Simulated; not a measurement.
# F8Au2Na2, PBE: a self-consistent calculation at fixed positions

Program: an electronic-structure code (development build), plane waves with its own PAW datasets. The cell is disordered. It was generated, and needn't be a real material.

## Input

Lengths are in Å, energies in eV and positions fractional. Keys for the starting density, mixing and convergence are left out.

```yaml
crystal:
  lattice:
    - [5.687984, -0.41307, -0.206429]
    - [-1.065689, 5.072544, 0.678066]
    - [-0.474284, 0.041855, 5.9099]
  atoms:
    - { symbol: F, position: [0.617565, 0.493231, 0.08136] }
    - { symbol: F, position: [0.236634, 0.069907, 0.748132] }
    - { symbol: F, position: [0.023094, 0.154334, 0.16791] }
    - { symbol: F, position: [0.837535, 0.498343, 0.875097] }
    - { symbol: F, position: [0.195513, 0.504292, 0.672259] }
    - { symbol: F, position: [0.940031, 0.86212, 0.843537] }
    - { symbol: F, position: [0.054843, 0.245998, 0.47237] }
    - { symbol: F, position: [0.824847, 0.331349, 0.606318] }
    - { symbol: Au, position: [0.435174, 0.199172, 0.398353] }
    - { symbol: Au, position: [0.626046, 0.039502, 0.923606] }
    - { symbol: Na, position: [0.185153, 0.664984, 0.180792] }
    - { symbol: Na, position: [0.747481, 0.788055, 0.439086] }
kpoints:
  mp_grid: { grid: [4, 4, 3], shift: [0.0, 0.0, 0.0] }
magnetization:
  spin_polarized: false
scf:
  occupations: { method: fermi_dirac, width: 0.0414 }
  lower_state_search: "off"
hamiltonian:
  pseudopotentials: { kind: paw }
  xc: pbe
basis:
  ecutwfc: 420
```

## Result

- Free energy: -35720.7615 eV per cell, -2976.7301 eV per atom (its zero depends on the PAW datasets)
- Energy extrapolated to zero smearing: -35720.7342 eV per cell
- Valence electrons: 112
- k-points at the start of the run: 26
- Spin: not polarised

Electrons near each atom are the smooth valence density's integral over a sphere (radii in Å: F 0.96, Au 1.40, Na 1.40). The spheres may overlap, only waves up to 11 Å⁻¹ are summed, and the values aren't ionic charges.

| Atom | Electrons |
|---|---|
| F 1 | 6.57 |
| F 2 | 6.54 |
| F 3 | 6.57 |
| F 4 | 6.52 |
| F 5 | 6.51 |
| F 6 | 6.54 |
| F 7 | 6.54 |
| F 8 | 6.57 |
| Au 9 | 17.53 |
| Au 10 | 17.47 |
| Na 11 | 8.17 |
| Na 12 | 8.18 |

Long-wave Fourier components of the smooth valence density, as the integral over the cell of the density times exp(-iG·r), in electrons:

| h k l | d, Å | Re | Im |
|---|---|---|---|
| 0 0 1 | 5.842 | -0.05 | 4.10 |
| 1 0 0 | 5.465 | -0.29 | 7.96 |
| 0 1 0 | 4.981 | 9.28 | -19.8 |
| 1 -1 0 | 4.292 | -3.75 | -6.19 |
| 1 0 -1 | 4.156 | 6.86 | 5.04 |
| 0 1 1 | 4.051 | 2.90 | 17.2 |
| 1 0 1 | 3.844 | -9.23 | 19.4 |
| 1 -1 -1 | 3.778 | -9.85 | 10.4 |
| 0 1 -1 | 3.575 | 5.88 | 9.52 |
| 1 1 0 | 3.274 | -13.9 | 9.24 |
| 1 -1 1 | 3.209 | -10.2 | -6.98 |
| 0 0 2 | 2.921 | 6.22 | 12.8 |
| 1 1 1 | 2.901 | 13.5 | -1.97 |
| 1 1 -1 | 2.813 | 10.7 | 7.77 |

This state isn't known to be the ground state.
